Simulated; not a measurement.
# O5Cr2, r2SCAN: a self-consistent calculation at fixed positions

Program: an electronic-structure code (development build), plane waves with its own PAW datasets. The system is an isolated atom, molecule or cluster in a periodic box.

## Input

Lengths are in Å, energies in eV and positions fractional. Keys for the starting density, mixing and convergence are left out.

```yaml
crystal:
  lattice:
    - [12.439961, 0.0, 0.0]
    - [0.0, 10.251211, 0.0]
    - [0.0, 0.0, 10.710691]
  atoms:
    - { symbol: O, position: [0.459026292, 0.552844971, 0.581233657] }
    - { symbol: Cr, position: [0.606828714, 0.605922603, 0.550793337], spin: 3 }
    - { symbol: O, position: [0.585476469, 0.528472672, 0.399255589] }
    - { symbol: Cr, position: [0.445139629, 0.451165056, 0.436790452], spin: 3 }
    - { symbol: O, position: [0.685284019, 0.470419689, 0.634472245] }
    - { symbol: O, position: [0.398234374, 0.618088586, 0.365527755] }
    - { symbol: O, position: [0.314715981, 0.381911414, 0.47634866] }
kpoints:
  mp_grid: { grid: [1, 1, 1], shift: [0.0, 0.0, 0.0] }
magnetization:
  spin_polarized: true
scf:
  occupations: { method: fermi_dirac, width: 0.0845 }
hamiltonian:
  pseudopotentials: { kind: paw }
  xc: r2scan
basis:
  ecutwfc: 500
```

## Result

- Free energy: -9597.2627 eV per cell, -1371.0375 eV per atom (its zero depends on the PAW datasets)
- Energy extrapolated to zero smearing: -9597.2547 eV per cell
- Valence electrons: 58
- k-points at the start of the run: 1
- Spin: collinear
- Total spin moment of the cell: about 2.0 μB

Electrons near each atom are the smooth valence density's integral over a sphere (radii in Å: O 0.95, Cr 1.40). The spheres may overlap, only waves up to 11 Å⁻¹ are summed, and the values aren't ionic charges. The spin moments are the program's own, from other spheres that don't overlap.

| Atom | Electrons | Spin moment, μB |
|---|---|---|
| O 1 | 5.57 | -0.14 |
| Cr 2 | 13.61 | 2.19 |
| O 3 | 5.60 | -0.26 |
| Cr 4 | 13.94 | 1.85 |
| O 5 | 5.35 | -0.79 |
| O 6 | 5.30 | -0.97 |
| O 7 | 5.39 | -0.73 |

Long-wave Fourier components of the smooth valence density, as its integral over the cell times exp(-iG·r), in electrons:

| h k l | d, Å | Re | Im |
|---|---|---|---|
| 1 0 0 | 12.440 | -43.4 | 1.59 |
| 0 0 1 | 10.711 | -48.4 | -2.39 |
| 0 1 0 | 10.251 | -49.1 | 5.95 |
| 1 0 1 | 8.117 | 27.4 | 3.32 |
| 1 0 -1 | 8.117 | 45.5 | -4.25 |
| 1 1 0 | 7.911 | 30.8 | -9.01 |
| 1 -1 0 | 7.911 | 43.3 | 4.05 |
| 0 1 1 | 7.406 | 40.0 | -2.56 |
| 0 1 -1 | 7.406 | 41.7 | -5.97 |
| 1 1 1 | 6.364 | -16.1 | 2.02 |
| 1 1 -1 | 6.364 | -32.7 | 10.2 |
| 1 -1 1 | 6.364 | -31.7 | -6.20 |
| 1 -1 -1 | 6.364 | -44.2 | -1.51 |
| 2 0 0 | 6.220 | 13.5 | -0.82 |

This state isn't known to be the ground state.
